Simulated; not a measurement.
# ZnF2, a composed functional: a self-consistent calculation at fixed positions

Program: an electronic-structure code (development build), plane waves with its own PAW datasets. The cell is a known structure type with other elements put in, then strained and with its atoms displaced. It was generated, and needn't be a real material.

## Input

Lengths are in Å, energies in eV and positions fractional. Keys for the starting density, mixing and convergence are left out.

```yaml
crystal:
  lattice:
    - [0.104269, 2.548632, 2.454336]
    - [2.648729, 0.116909, 2.441696]
    - [2.678023, 2.565285, 0.087616]
  atoms:
    - { symbol: Zn, position: [0.02233, 0.942474, 0.050309] }
    - { symbol: F, position: [0.273553, 0.183899, 0.256656] }
    - { symbol: F, position: [0.685492, 0.759321, 0.759891] }
kpoints:
  mp_grid: { grid: [6, 6, 6], shift: [0.5, 0.5, 0.5] }
magnetization:
  spin_polarized: false
scf:
  occupations: { method: fermi_dirac, width: 0.1452 }
  lower_state_search: "off"
hamiltonian:
  pseudopotentials: { kind: paw }
  xc: { exchange: rpbe, correlation: pbe }
basis:
  ecutwfc: 420
```

## Result

- Free energy: -4945.7153 eV per cell, -1648.5718 eV per atom (its zero depends on the PAW datasets)
- Energy extrapolated to zero smearing: -4945.7153 eV per cell
- Valence electrons: 26
- k-points at the start of the run: 108
- Spin: not polarised

Electrons near each atom are the smooth valence density's integral over a sphere (radii in Å: Zn 1.40, F 0.96). The spheres may overlap, only waves up to 11 Å⁻¹ are summed, and the values aren't ionic charges.

| Atom | Electrons |
|---|---|
| Zn 1 | 11.37 |
| F 2 | 6.75 |
| F 3 | 6.77 |

Long-wave Fourier components of the smooth valence density, as its integral over the cell times exp(-iG·r), in electrons:

| h k l | d, Å | Re | Im |
|---|---|---|---|
| 1 1 1 | 3.005 | 8.66 | -0.70 |
| 0 0 1 | 2.864 | 7.90 | -2.54 |
| 1 0 0 | 2.849 | 5.18 | -1.52 |
| 0 1 0 | 2.825 | 10.1 | 3.32 |
| 0 1 1 | 2.608 | -2.00 | -0.89 |
| 1 0 1 | 2.494 | -2.65 | -4.09 |
| 1 1 0 | 2.402 | -1.85 | -1.26 |
| 1 1 2 | 1.851 | 12.7 | -0.98 |
| 1 2 1 | 1.792 | 12.0 | 4.44 |
| 2 1 1 | 1.766 | 11.8 | 1.08 |
| 1 -1 0 | 1.758 | 11.1 | -3.11 |
| 1 0 -1 | 1.742 | 12.1 | 2.18 |
| 0 1 -1 | 1.697 | 10.6 | 4.99 |
| 1 2 2 | 1.596 | 6.51 | 0.22 |

This state isn't known to be the ground state.
